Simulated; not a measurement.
# Ce2Cr2Sn6, a composed functional: a self-consistent calculation at fixed positions

Program: an electronic-structure code (development build), plane waves with its own PAW datasets. The cell is a known structure type with other elements put in, then strained and with its atoms displaced. It was generated, and needn't be a real material.

## Input

Lengths are in Å, energies in eV and positions fractional. Keys for the starting density, mixing and convergence are left out.

```yaml
crystal:
  lattice:
    - [6.549821, 0.230503, -0.045809]
    - [-3.075289, 5.430378, -0.153826]
    - [-0.042622, -0.189875, 5.884561]
  atoms:
    - { symbol: Ce, position: [0.333233, 0.61449, 0.732211] }
    - { symbol: Ce, position: [0.630874, 0.362642, 0.268384] }
    - { symbol: Cr, position: [0.984082, 0.971055, 0.978482] }
    - { symbol: Cr, position: [0.998197, 0.027293, 0.515625] }
    - { symbol: Sn, position: [0.204446, 0.388554, 0.222769] }
    - { symbol: Sn, position: [0.773534, 0.182328, 0.70468] }
    - { symbol: Sn, position: [0.613025, 0.82176, 0.331991] }
    - { symbol: Sn, position: [0.765023, 0.588367, 0.695066] }
    - { symbol: Sn, position: [0.198023, 0.776153, 0.251636] }
    - { symbol: Sn, position: [0.340705, 0.166816, 0.803864] }
kpoints:
  mp_grid: { grid: [3, 3, 3], shift: [0.0, 0.0, 0.0] }
magnetization:
  spin_polarized: false
scf:
  occupations: { method: methfessel_paxton, width: 0.0966 }
  lower_state_search: "off"
hamiltonian:
  pseudopotentials: { kind: paw }
  xc: { exchange: { rpw86: 0.41, pbe: 0.59 }, correlation: lyp }
basis:
  ecutwfc: 420
```

## Result

- Free energy: -56198.9644 eV per cell, -5619.8964 eV per atom (its zero depends on the PAW datasets)
- Energy extrapolated to zero smearing: -56198.9653 eV per cell
- Valence electrons: 136
- k-points at the start of the run: 14
- Spin: not polarised

Electrons near each atom are the smooth valence density's integral over a sphere (radii in Å: Ce 1.40, Cr 1.40, Sn 1.40). The spheres may overlap, only waves up to 11 Å⁻¹ are summed, and the values aren't ionic charges.

| Atom | Electrons |
|---|---|
| Ce 1 | 9.53 |
| Ce 2 | 9.57 |
| Cr 3 | 13.48 |
| Cr 4 | 13.70 |
| Sn 5 | 12.74 |
| Sn 6 | 12.70 |
| Sn 7 | 12.72 |
| Sn 8 | 12.74 |
| Sn 9 | 12.65 |
| Sn 10 | 12.70 |

Long-wave Fourier components of the smooth valence density, as its integral over the cell times exp(-iG·r), in electrons:

| h k l | d, Å | Re | Im |
|---|---|---|---|
| 0 0 1 | 5.875 | -9.54 | 2.81 |
| 1 0 0 | 5.809 | 8.81 | -1.16 |
| 0 1 0 | 5.527 | 10.7 | -0.87 |
| 1 -1 0 | 5.461 | 19.9 | 3.08 |
| 1 0 -1 | 4.222 | 16.5 | -14.8 |
| 0 1 -1 | 4.159 | -13.0 | -8.62 |
| 1 -1 1 | 4.045 | 13.4 | -2.37 |
| 1 0 1 | 4.045 | -11.3 | -11.2 |
| 1 -1 -1 | 3.956 | -8.96 | -12.6 |
| 0 1 1 | 3.904 | 14.8 | 0.89 |
| 1 1 0 | 3.311 | 17.6 | 1.68 |
| 2 -1 0 | 3.268 | 17.6 | 0.82 |
| 1 -2 0 | 3.117 | 15.7 | 4.74 |
| 1 1 -1 | 2.965 | -7.26 | 5.71 |

This state isn't known to be the ground state.
